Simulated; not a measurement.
# Mo4S8Si, a composed functional: a self-consistent calculation at fixed positions

Program: an electronic-structure code (development build), plane waves with its own PAW datasets. The cell is a known structure type with other elements put in, then strained and with its atoms displaced. It was generated, and needn't be a real material.

## Input

Lengths are in Å, energies in eV and positions fractional. Keys for the starting density, mixing and convergence are left out.

```yaml
crystal:
  lattice:
    - [3.369206, 1.902459, 5.433826]
    - [-3.455768, 1.953963, 5.469116]
    - [0.001322, -3.915533, 5.472661]
  atoms:
    - { symbol: Mo, position: [0.400063, 0.402703, 0.412585] }
    - { symbol: Mo, position: [0.394484, 0.798601, 0.412399] }
    - { symbol: Mo, position: [0.392117, 0.399674, 0.812661] }
    - { symbol: Mo, position: [0.808349, 0.406788, 0.412968] }
    - { symbol: S, position: [0.61654, 0.641049, 0.641363] }
    - { symbol: S, position: [0.636962, 0.088473, 0.632944] }
    - { symbol: S, position: [0.643525, 0.648381, 0.091909] }
    - { symbol: S, position: [0.086433, 0.64358, 0.631421] }
    - { symbol: S, position: [0.13565, 0.145463, 0.116755] }
    - { symbol: S, position: [0.151538, 0.586082, 0.134979] }
    - { symbol: S, position: [0.136053, 0.147302, 0.59673] }
    - { symbol: S, position: [0.580397, 0.129659, 0.161134] }
    - { symbol: Si, position: [0.00549, 0.996412, 0.979822] }
kpoints:
  mp_grid: { grid: [4, 3, 3], shift: [0.5, 0.5, 0.5] }
magnetization:
  spin_polarized: false
scf:
  occupations: { method: fermi_dirac, width: 0.0898 }
  lower_state_search: "off"
hamiltonian:
  pseudopotentials: { kind: paw }
  xc:
    exchange: { pbe: { weight: 1.0, kappa: 0.886, mu: 0.2089 } }
    correlation: pbesol
basis:
  ecutwfc: 420
```

## Result

- Free energy: -27702.4800 eV per cell, -2130.9600 eV per atom (its zero depends on the PAW datasets)
- Energy extrapolated to zero smearing: -27702.4594 eV per cell
- Valence electrons: 108
- k-points at the start of the run: 18
- Spin: not polarised

Electrons near each atom are the smooth valence density's integral over a sphere (radii in Å: Mo 1.40, S 1.32, Si 1.40). The spheres may overlap, only waves up to 11 Å⁻¹ are summed, and the values aren't ionic charges.

| Atom | Electrons |
|---|---|
| Mo 1 | 13.21 |
| Mo 2 | 13.27 |
| Mo 3 | 13.19 |
| Mo 4 | 13.10 |
| S 5 | 5.91 |
| S 6 | 5.59 |
| S 7 | 5.56 |
| S 8 | 5.72 |
| S 9 | 5.47 |
| S 10 | 5.51 |
| S 11 | 5.61 |
| S 12 | 5.45 |
| Si 13 | 3.57 |

Long-wave Fourier components of the smooth valence density, as its integral over the cell times exp(-iG·r), in electrons:

| h k l | d, Å | Re | Im |
|---|---|---|---|
| 0 1 0 | 5.587 | -22.3 | -8.52 |
| 0 0 1 | 5.516 | -22.7 | -6.90 |
| 1 0 0 | 5.490 | -21.4 | -10.9 |
| 1 1 1 | 5.458 | -20.7 | 10.9 |
| 1 0 1 | 4.792 | 11.6 | -0.73 |
| 0 1 1 | 4.791 | 11.5 | -0.89 |
| 1 1 0 | 4.740 | 9.17 | 0.05 |
| 1 -1 0 | 3.412 | 5.21 | 1.54 |
| 0 1 -1 | 3.405 | 5.22 | -0.38 |
| 1 2 1 | 3.378 | 5.25 | -2.48 |
| 1 1 2 | 3.364 | 4.80 | -1.26 |
| 1 0 -1 | 3.361 | 4.73 | -0.63 |
| 2 1 1 | 3.335 | 4.37 | 0.46 |
| 1 -1 1 | 2.916 | 8.15 | 10.3 |

This state isn't known to be the ground state.
